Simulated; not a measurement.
# As6PdCu, r2SCAN with spin-orbit coupling: a self-consistent calculation at fixed positions

Program: an electronic-structure code (development build), plane waves with its own PAW datasets. The cell is a known structure type with other elements put in, at an estimated volume. It was generated, and needn't be a real material.

## Input

Lengths are in Å, energies in eV and positions fractional. Keys for the starting density, mixing and convergence are left out.

```yaml
crystal:
  lattice:
    - [2.876603, 4.982416, 0.0]
    - [-2.876603, 4.982416, 0.0]
    - [0.0, -3.32161, 5.303793]
  atoms:
    - { symbol: As, position: [0.244, 0.624, 0.775] }
    - { symbol: As, position: [0.907, 0.244, 0.775] }
    - { symbol: As, position: [0.624, 0.907, 0.775] }
    - { symbol: As, position: [0.756, 0.376, 0.225] }
    - { symbol: As, position: [0.093, 0.756, 0.225] }
    - { symbol: As, position: [0.376, 0.093, 0.225] }
    - { symbol: Pd, position: [0.0, 0.0, 0.0], spin: 1, spin_axis: [0.0, -0.53077, 0.84751] }
    - { symbol: Cu, position: [0.5, 0.5, 0.5], spin: 1, spin_axis: [0.0, -0.53077, 0.84751] }
kpoints:
  mp_grid: { grid: [4, 4, 4], shift: [0.0, 0.0, 0.0] }
magnetization:
  noncollinear: true
  spin_orbit: true
scf:
  occupations: { method: fermi_dirac }
hamiltonian:
  pseudopotentials: { kind: paw_fr }
  xc: r2scan
basis:
  ecutwfc: 500
```

## Result

- Free energy: -42768.3860 eV per cell, -5346.0482 eV per atom (its zero depends on the PAW datasets)
- Energy extrapolated to zero smearing: -42768.3234 eV per cell
- Valence electrons: 127
- k-points at the start of the run: 36
- Spin: spinor wavefunctions, with every site's spin moment under 0.01 μB

Electrons near each atom are the smooth valence density's integral over a sphere (radii in Å: As 1.40, Pd 1.40, Cu 1.40). The spheres may overlap, only waves up to 11 Å⁻¹ are summed, and the values aren't ionic charges.

| Atom | Electrons |
|---|---|
| As 1 | 14.20 |
| As 2 | 14.20 |
| As 3 | 14.20 |
| As 4 | 14.20 |
| As 5 | 14.20 |
| As 6 | 14.20 |
| Pd 7 | 19.15 |
| Cu 8 | 18.96 |

Long-wave Fourier components of the smooth valence density, as its integral over the cell times exp(-iG·r), in electrons:

| h k l | d, Å | Re | Im |
|---|---|---|---|
| 0 0 1 | 5.304 | 10.2 | 0.00 |
| 0 1 0 | 4.755 | 1.96 | 0.00 |
| 1 0 0 | 4.755 | 1.96 | 0.00 |
| 1 1 -1 | 4.755 | 1.96 | 0.00 |
| 0 1 -1 | 4.223 | 37.1 | 0.00 |
| 1 0 -1 | 4.223 | 37.1 | 0.00 |
| 1 1 0 | 4.223 | 37.1 | 0.00 |
| 0 1 1 | 3.109 | 22.1 | 0.00 |
| 1 0 1 | 3.109 | 22.1 | 0.00 |
| 1 1 -2 | 3.109 | 22.1 | 0.00 |
| 1 -1 0 | 2.877 | -2.74 | 0.00 |
| 1 2 -1 | 2.877 | -2.74 | 0.00 |
| 2 1 -1 | 2.877 | -2.74 | 0.00 |
| 0 1 -2 | 2.682 | -4.56 | 0.00 |

This state isn't known to be the ground state.
